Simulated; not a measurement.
# Y, PBE: a self-consistent calculation at fixed positions

Program: an electronic-structure code (development build), plane waves with its own PAW datasets. The system is an isolated atom, molecule or cluster in a periodic box.

## Input

Lengths are in Å, energies in eV and positions fractional. Keys for the starting density, mixing and convergence are left out.

```yaml
crystal:
  lattice:
    - [7.175251, 0.0, 0.0]
    - [0.0, 9.071744, 0.0]
    - [0.0, 0.0, 6.566867]
  atoms:
    - { symbol: "Y", position: [0.230338, 0.562218, 0.418278] }
kpoints:
  mp_grid: { grid: [1, 1, 1], shift: [0.0, 0.0, 0.0] }
magnetization:
  spin_polarized: false
scf:
  occupations: { method: fermi_dirac }
  lower_state_search: "off"
hamiltonian:
  pseudopotentials: { kind: paw }
  xc: pbe
basis:
  ecutwfc: 420
```

## Result

- Free energy: -3844.9592 eV per cell, -3844.9592 eV per atom (its zero depends on the PAW datasets)
- Energy extrapolated to zero smearing: -3844.8209 eV per cell
- Valence electrons: 11
- k-points at the start of the run: 1
- Spin: not polarised

Electrons near each atom are the smooth valence density's integral over a sphere (radii in Å: Y 1.40). The spheres may overlap, only waves up to 11 Å⁻¹ are summed, and the values aren't ionic charges.

| Atom | Electrons |
|---|---|
| Y 1 | 8.65 |

Long-wave Fourier components of the smooth valence density, as its integral over the cell times exp(-iG·r), in electrons:

| h k l | d, Å | Re | Im |
|---|---|---|---|
| 0 1 0 | 9.072 | -9.02 | 3.72 |
| 1 0 0 | 7.175 | 1.12 | -9.00 |
| 0 0 1 | 6.567 | -7.60 | -4.29 |
| 1 1 0 | 5.628 | 2.18 | 7.96 |
| 1 -1 0 | 5.628 | -4.06 | 7.19 |
| 0 1 1 | 5.319 | 7.92 | 0.97 |
| 0 1 -1 | 5.319 | 4.93 | -6.27 |
| 1 0 1 | 4.844 | -4.49 | 6.07 |
| 1 0 -1 | 4.844 | 2.87 | 6.98 |
| 0 2 0 | 4.536 | 5.29 | -5.25 |
| 1 1 1 | 4.273 | 1.70 | -6.78 |
| 1 1 -1 | 4.273 | -4.93 | -4.97 |
| 1 -1 1 | 4.273 | 5.99 | -3.61 |
| 1 -1 -1 | 4.273 | 0.01 | -7.00 |

This state isn't known to be the ground state.
